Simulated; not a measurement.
# Se4In2Zn, RPBE: a self-consistent calculation at fixed positions

Program: an electronic-structure code (development build), plane waves with its own PAW datasets. The cell is a slab in vacuum. It was generated, and needn't be a real material.

## Input

Lengths are in Å, energies in eV and positions fractional. Keys for the starting density, mixing and convergence are left out.

```yaml
crystal:
  lattice:
    - [5.744799, 0.0, 0.0]
    - [-0.077568, -5.950459, 0.0]
    - [0.0, 0.0, 21.6904663]
  atoms:
    - { symbol: Se, position: [0.456886, 0.038648, 0.39187724] }
    - { symbol: Se, position: [0.427044, 0.556561, 0.54283499] }
    - { symbol: Se, position: [0.936245, 0.588249, 0.40317157] }
    - { symbol: Se, position: [8.0e-05, 0.077969, 0.54078995] }
    - { symbol: In, position: [0.71466, 0.825029, 0.60812276] }
    - { symbol: Zn, position: [0.193071, 0.836472, 0.46722713] }
    - { symbol: In, position: [0.714564, 0.315573, 0.47691286] }
kpoints:
  mp_grid: { grid: [3, 3, 1], shift: [0.0, 0.5, 0.0] }
magnetization:
  spin_polarized: false
scf:
  occupations: { method: fermi_dirac }
  lower_state_search: "off"
hamiltonian:
  pseudopotentials: { kind: paw }
  xc: rpbe
efield:
  axis: 3
  dipole_correction: true
basis:
  ecutwfc: 420
```

## Result

- Free energy: -36439.0075 eV per cell, -5205.5725 eV per atom (its zero depends on the PAW datasets)
- Energy extrapolated to zero smearing: -36438.9076 eV per cell
- Valence electrons: 102
- k-points at the start of the run: 5
- Spin: not polarised

Electrons near each atom are the smooth valence density's integral over a sphere (radii in Å: Se 1.40, In 1.40, Zn 1.40). The spheres may overlap, only waves up to 11 Å⁻¹ are summed, and the values aren't ionic charges.

| Atom | Electrons |
|---|---|
| Se 1 | 14.74 |
| Se 2 | 14.97 |
| Se 3 | 14.84 |
| Se 4 | 15.06 |
| In 5 | 11.33 |
| Zn 6 | 11.20 |
| In 7 | 11.42 |

Long-wave Fourier components of the smooth valence density, as the integral over the cell of the density times exp(-iG·r), in electrons:

| h k l | d, Å | Re | Im |
|---|---|---|---|
| 0 0 1 | 21.691 | -90.3 | -7.10 |
| 0 0 2 | 10.845 | 60.3 | 10.3 |
| 0 0 3 | 7.230 | -24.8 | -7.52 |
| 0 1 0 | 5.950 | 6.99 | 11.2 |
| 1 0 0 | 5.744 | -0.21 | 6.55 |
| 0 1 1 | 5.738 | -8.05 | -7.91 |
| 0 1 -1 | 5.738 | -1.88 | -8.83 |
| 1 0 1 | 5.553 | -5.55 | -4.86 |
| 1 0 -1 | 5.553 | 3.62 | -3.71 |
| 0 0 4 | 5.423 | -3.10 | -0.33 |
| 0 1 2 | 5.217 | 4.06 | 0.36 |
| 0 1 -2 | 5.217 | -3.75 | 2.16 |
| 1 0 2 | 5.076 | 9.83 | 0.29 |
| 1 0 -2 | 5.076 | -2.57 | -2.75 |

This state isn't known to be the ground state.
